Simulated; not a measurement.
# Sb6La8, a composed functional: a self-consistent calculation at fixed positions

Program: an electronic-structure code (development build), plane waves with its own PAW datasets. The cell is a slab in vacuum. It was generated, and needn't be a real material.

## Input

Lengths are in Å, energies in eV and positions fractional. Keys for the starting density, mixing and convergence are left out.

```yaml
crystal:
  lattice:
    - [8.494834, 0.0, 0.0]
    - [-2.97195, 8.115109, 0.0]
    - [0.0, 0.0, 15.887966]
  atoms:
    - { symbol: Sb, position: [0.538295, 0.274407, 0.088244] }
    - { symbol: Sb, position: [0.09358, 0.466707, 0.141879] }
    - { symbol: Sb, position: [0.527378, 0.758232, 0.305081] }
    - { symbol: Sb, position: [0.708962, 0.824963, 0.019051] }
    - { symbol: Sb, position: [0.098298, 0.953988, 0.250832] }
    - { symbol: Sb, position: [0.716438, 0.312196, 0.354187] }
    - { symbol: La, position: [0.113447, 0.134532, 0.026253] }
    - { symbol: La, position: [0.094663, 0.585103, 0.349439] }
    - { symbol: La, position: [0.76623, 0.138611, 0.193518] }
    - { symbol: La, position: [0.394904, 0.016425, 0.410403] }
    - { symbol: La, position: [0.342795, 0.829638, 0.13629] }
    - { symbol: La, position: [0.354172, 0.338163, 0.252654] }
    - { symbol: La, position: [0.884604, 0.008366, 0.410127] }
    - { symbol: La, position: [0.768381, 0.628259, 0.191939] }
kpoints:
  mp_grid: { grid: [3, 3, 1], shift: [0.0, 0.5, 0.0] }
magnetization:
  spin_polarized: false
scf:
  occupations: { method: cold, width: 0.0126 }
  lower_state_search: "off"
hamiltonian:
  pseudopotentials: { kind: paw }
  xc: { exchange: r2scan, correlation: pbesol }
basis:
  ecutwfc: 500
```

## Result

- Free energy: -89257.6317 eV per cell, -6375.5451 eV per atom (its zero depends on the PAW datasets)
- Energy extrapolated to zero smearing: -89257.6314 eV per cell
- Valence electrons: 178
- k-points at the start of the run: 5
- Spin: not polarised

Electrons near each atom are the smooth valence density's integral over a sphere (radii in Å: Sb 1.40, La 1.40). The spheres may overlap, only waves up to 11 Å⁻¹ are summed, and the values aren't ionic charges.

| Atom | Electrons |
|---|---|
| Sb 1 | 13.16 |
| Sb 2 | 13.21 |
| Sb 3 | 13.21 |
| Sb 4 | 13.01 |
| Sb 5 | 13.20 |
| Sb 6 | 13.24 |
| La 7 | 8.06 |
| La 8 | 8.11 |
| La 9 | 8.17 |
| La 10 | 8.14 |
| La 11 | 8.13 |
| La 12 | 8.15 |
| La 13 | 8.10 |
| La 14 | 8.11 |

Long-wave Fourier components of the smooth valence density, as its integral over the cell times exp(-iG·r), in electrons:

| h k l | d, Å | Re | Im |
|---|---|---|---|
| 0 0 1 | 15.888 | 23.0 | -121 |
| 0 1 0 | 8.115 | 14.8 | -2.89 |
| 1 0 0 | 7.977 | -5.45 | 9.85 |
| 0 0 2 | 7.944 | -22.2 | -5.30 |
| 0 1 1 | 7.227 | -4.76 | -2.29 |
| 0 1 -1 | 7.227 | -1.47 | 0.66 |
| 1 0 1 | 7.129 | -0.22 | 3.78 |
| 1 0 -1 | 7.129 | -2.63 | -1.55 |
| 1 -1 0 | 7.023 | -2.43 | 1.32 |
| 1 -1 1 | 6.423 | 13.8 | 14.3 |
| 1 -1 -1 | 6.423 | 18.9 | -4.61 |
| 0 1 2 | 5.677 | 7.26 | 5.58 |
| 0 1 -2 | 5.677 | 18.8 | -16.7 |
| 1 0 2 | 5.629 | -12.4 | 7.49 |

This state isn't known to be the ground state.
